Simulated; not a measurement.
# P2Sr2Ag2, a composed functional: a self-consistent calculation at fixed positions

Program: an electronic-structure code (development build), plane waves with its own PAW datasets. The cell is strained, with displaced atoms. It was generated, and needn't be a real material.

## Input

Lengths are in Å, energies in eV and positions fractional. Keys for the starting density, mixing and convergence are left out.

```yaml
crystal:
  lattice:
    - [4.408079, -0.038493, -0.127958]
    - [-2.237375, 3.787787, -0.037446]
    - [-0.238852, -0.218612, 8.362011]
  atoms:
    - { symbol: P, position: [0.3739, 0.684876, 0.237432] }
    - { symbol: P, position: [0.64667, 0.373185, 0.747188] }
    - { symbol: Sr, position: [0.012783, 0.977931, 0.023045] }
    - { symbol: Sr, position: [0.991937, 0.035164, 0.488186] }
    - { symbol: Ag, position: [0.358216, 0.696128, 0.734729] }
    - { symbol: Ag, position: [0.594707, 0.326478, 0.236657] }
kpoints:
  mp_grid: { grid: [3, 3, 1], shift: [0, 0, 0] }
magnetization:
  spin_polarized: false
scf:
  occupations: { method: fermi_dirac }
hamiltonian:
  pseudopotentials: { kind: paw }
  xc: { exchange: pbe, correlation: pbe, exx: { coeff: 0.314 } }
basis:
  ecutwfc: 420
```

## Result

The hybrid ran on the mesh above. Its free energy and density were then corrected to a 5×5×2 mesh, by adding the change that a PBE run showed between the two meshes.

- Free energy: -23799.1643 eV per cell, -3966.5274 eV per atom (its zero depends on the PAW datasets)
- Valence electrons: 68
- k-points at the start of the run: 5
- Spin: not polarised

Electrons near each atom are the smooth valence density's integral over a sphere (radii in Å: P 1.39, Sr 1.40, Ag 1.40). The spheres may overlap, only waves up to 11 Å⁻¹ are summed, and the values aren't ionic charges.

| Atom | Electrons |
|---|---|
| P 1 | 4.78 |
| P 2 | 4.57 |
| Sr 3 | 8.07 |
| Sr 4 | 8.02 |
| Ag 5 | 18.26 |
| Ag 6 | 18.39 |

Long-wave Fourier components of the smooth valence density, as the integral over the cell of the density times exp(-iG·r), in electrons:

| h k l | d, Å | Re | Im |
|---|---|---|---|
| 0 0 1 | 8.342 | 0.00 | -1.81 |
| 0 0 2 | 4.171 | -23.7 | -6.96 |
| 1 -1 0 | 3.833 | 0.65 | -1.92 |
| 1 0 0 | 3.768 | -13.2 | -3.13 |
| 0 1 0 | 3.764 | -3.13 | 0.96 |
| 1 0 -1 | 3.537 | -15.1 | -1.03 |
| 1 -1 -1 | 3.514 | 21.5 | 1.59 |
| 0 1 -1 | 3.502 | 21.3 | -0.03 |
| 1 -1 1 | 3.453 | -20.3 | -10.9 |
| 0 1 1 | 3.364 | -21.2 | -0.24 |
| 1 0 1 | 3.339 | 14.4 | 2.62 |
| 1 0 -2 | 2.909 | 29.5 | -0.44 |
| 0 1 -2 | 2.872 | 18.8 | -2.61 |
| 1 -1 -2 | 2.856 | 17.0 | 1.11 |

This state isn't known to be the ground state.
